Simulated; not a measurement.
# O6Cu4Sr2, r2SCAN: a self-consistent calculation at fixed positions

Program: an electronic-structure code (development build), plane waves with its own PAW datasets. The cell matches entry 4124613 of the Crystallography Open Database, at 0.984 times its volume per atom.

## Input

Lengths are in Å, energies in eV and positions fractional. Keys for the starting density, mixing and convergence are left out.

```yaml
crystal:
  lattice:
    - [3.90962866, 0.0, 0.0]
    - [1.95481433, -5.74957969, -3.473347]
    - [1.95481433, 5.74957969, -3.473347]
  atoms:
    - { symbol: O, position: [0.0, 0.5, 0.5] }
    - { symbol: O, position: [0.5, 0.0, 0.0] }
    - { symbol: Cu, position: [0.0, 0.6658, 0.3342] }
    - { symbol: Cu, position: [0.5, 0.1658, 0.8342] }
    - { symbol: Cu, position: [0.0, 0.3342, 0.6658] }
    - { symbol: Cu, position: [0.5, 0.8342, 0.1658] }
    - { symbol: O, position: [0.0, 0.8301, 0.1699] }
    - { symbol: O, position: [0.5, 0.3301, 0.6699] }
    - { symbol: O, position: [0.0, 0.1699, 0.8301] }
    - { symbol: O, position: [0.5, 0.6699, 0.3301] }
    - { symbol: Sr, position: [0.25, 0.75, 0.75] }
    - { symbol: Sr, position: [0.75, 0.25, 0.25] }
kpoints:
  mp_grid: { grid: [5, 3, 3], shift: [0.0, 0.5, 0.5] }
magnetization:
  spin_polarized: true
scf:
  occupations: { method: fermi_dirac }
hamiltonian:
  pseudopotentials: { kind: paw }
  xc: r2scan
basis:
  ecutwfc: 500
```

## Result

- Free energy: -37049.2180 eV per cell, -3087.4348 eV per atom (its zero depends on the PAW datasets)
- Energy extrapolated to zero smearing: -37049.1788 eV per cell
- Valence electrons: 132
- k-points at the start of the run: 16
- Spin: collinear
- Total spin moment of the cell: about -2.2 μB

Electrons near each atom are the smooth valence density's integral over a sphere (radii in Å: O 0.95, Cu 1.40, Sr 1.40). The spheres may overlap, only waves up to 11 Å⁻¹ are summed, and the values aren't ionic charges. The spin moments are the program's own, from other spheres that don't overlap.

| Atom | Electrons | Spin moment, μB |
|---|---|---|
| O 1 | 5.75 | -0.04 |
| O 2 | 5.75 | -0.04 |
| Cu 3 | 19.22 | -0.38 |
| Cu 4 | 19.22 | -0.38 |
| Cu 5 | 19.22 | -0.38 |
| Cu 6 | 19.22 | -0.38 |
| O 7 | 5.71 | -0.15 |
| O 8 | 5.71 | -0.15 |
| O 9 | 5.71 | -0.15 |
| O 10 | 5.71 | -0.15 |
| Sr 11 | 8.14 | 0.00 |
| Sr 12 | 8.14 | 0.00 |

Long-wave Fourier components of the smooth valence density, as its integral over the cell times exp(-iG·r), in electrons:

| h k l | d, Å | Re | Im |
|---|---|---|---|
| 0 1 -1 | 5.750 | -19.4 | 0.00 |
| 1 0 1 | 3.701 | -20.4 | 0.00 |
| 1 1 0 | 3.701 | -20.4 | 0.00 |
| 0 1 1 | 3.473 | 79.7 | 0.00 |
| 0 0 2 | 2.973 | -37.9 | 0.00 |
| 0 2 0 | 2.973 | -37.9 | 0.00 |
| 0 2 -2 | 2.875 | -19.2 | 0.00 |
| 1 2 -1 | 2.737 | 38.2 | 0.00 |
| 1 -1 2 | 2.737 | 38.2 | 0.00 |
| 1 0 -1 | 2.533 | -34.6 | 0.00 |
| 1 1 2 | 2.533 | -34.6 | 0.00 |
| 1 2 1 | 2.533 | -34.6 | 0.00 |
| 1 -1 0 | 2.533 | -34.6 | 0.00 |
| 0 3 -1 | 2.215 | -30.4 | 0.00 |

This state isn't known to be the ground state.
